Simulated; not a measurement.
# O6Pb2Mn2, r2SCAN: a self-consistent calculation at fixed positions

Program: an electronic-structure code (development build), plane waves with its own PAW datasets. The cell is a known structure type with other elements put in, at an estimated volume. It was generated, and needn't be a real material.

## Input

Lengths are in Å, energies in eV and positions fractional. Keys for the starting density, mixing and convergence are left out.

```yaml
crystal:
  lattice:
    - [3.9318041, 0.0, 4.16435488]
    - [0.0, 3.9318041, 0.0]
    - [3.9318041, 0.0, -4.16435488]
  atoms:
    - { symbol: O, position: [0.0565, 0.0, 0.4435] }
    - { symbol: O, position: [0.5565, 0.0, 0.9435] }
    - { symbol: O, position: [0.3065, 0.5, 0.6935] }
    - { symbol: O, position: [0.8065, 0.5, 0.1935] }
    - { symbol: O, position: [0.31695, 0.5, 0.18305] }
    - { symbol: O, position: [0.81695, 0.5, 0.68305] }
    - { symbol: Pb, position: [0.0, 0.0, 0.0] }
    - { symbol: Pb, position: [0.5, 0.0, 0.5] }
    - { symbol: Mn, position: [0.01405, 0.5, 0.48595] }
    - { symbol: Mn, position: [0.51405, 0.5, 0.98595] }
kpoints:
  mp_grid: { grid: [3, 5, 3], shift: [0.5, 0.5, 0.5] }
magnetization:
  spin_polarized: true
scf:
  occupations: { method: fermi_dirac, width: 0.0502 }
hamiltonian:
  pseudopotentials: { kind: paw }
  xc: r2scan
basis:
  ecutwfc: 500
```

## Result

- Free energy: -35061.3122 eV per cell, -3506.1312 eV per atom (its zero depends on the PAW datasets)
- Energy extrapolated to zero smearing: -35061.3105 eV per cell
- Valence electrons: 94
- k-points at the start of the run: 12
- Spin: collinear
- Total spin moment of the cell: about 6.0 μB

Electrons near each atom are the smooth valence density's integral over a sphere (radii in Å: O 0.95, Pb 1.40, Mn 1.40). The spheres may overlap, only waves up to 11 Å⁻¹ are summed, and the values aren't ionic charges. The spin moments are the program's own, from other spheres that don't overlap.

| Atom | Electrons | Spin moment, μB |
|---|---|---|
| O 1 | 5.65 | -0.03 |
| O 2 | 5.65 | -0.03 |
| O 3 | 5.65 | -0.02 |
| O 4 | 5.65 | -0.02 |
| O 5 | 5.75 | 0.14 |
| O 6 | 5.75 | 0.14 |
| Pb 7 | 11.79 | 0.01 |
| Pb 8 | 11.79 | 0.01 |
| Mn 9 | 15.54 | 2.27 |
| Mn 10 | 15.54 | 2.27 |

Long-wave Fourier components of the smooth valence density, as the integral over the cell of the density times exp(-iG·r), in electrons:

| h k l | d, Å | Re | Im |
|---|---|---|---|
| 1 0 -1 | 4.164 | -13.0 | 9.84 |
| 0 1 0 | 3.932 | -14.7 | 0.00 |
| 1 0 1 | 3.932 | -14.7 | 0.00 |
| 0 0 2 | 2.859 | 27.8 | -3.06 |
| 1 1 -1 | 2.859 | 27.8 | 3.06 |
| 1 -1 -1 | 2.859 | 27.8 | 3.06 |
| 2 0 0 | 2.859 | 27.8 | 3.06 |
| 1 1 1 | 2.780 | 24.6 | 0.00 |
| 1 -1 1 | 2.780 | 24.6 | 0.00 |
| 0 1 2 | 2.312 | 9.88 | 12.0 |
| 0 1 -2 | 2.312 | 9.88 | -12.0 |
| 2 1 0 | 2.312 | 9.88 | -12.0 |
| 2 -1 0 | 2.312 | 9.88 | -12.0 |
| 2 0 -2 | 2.082 | 24.9 | -24.4 |

This state isn't known to be the ground state.
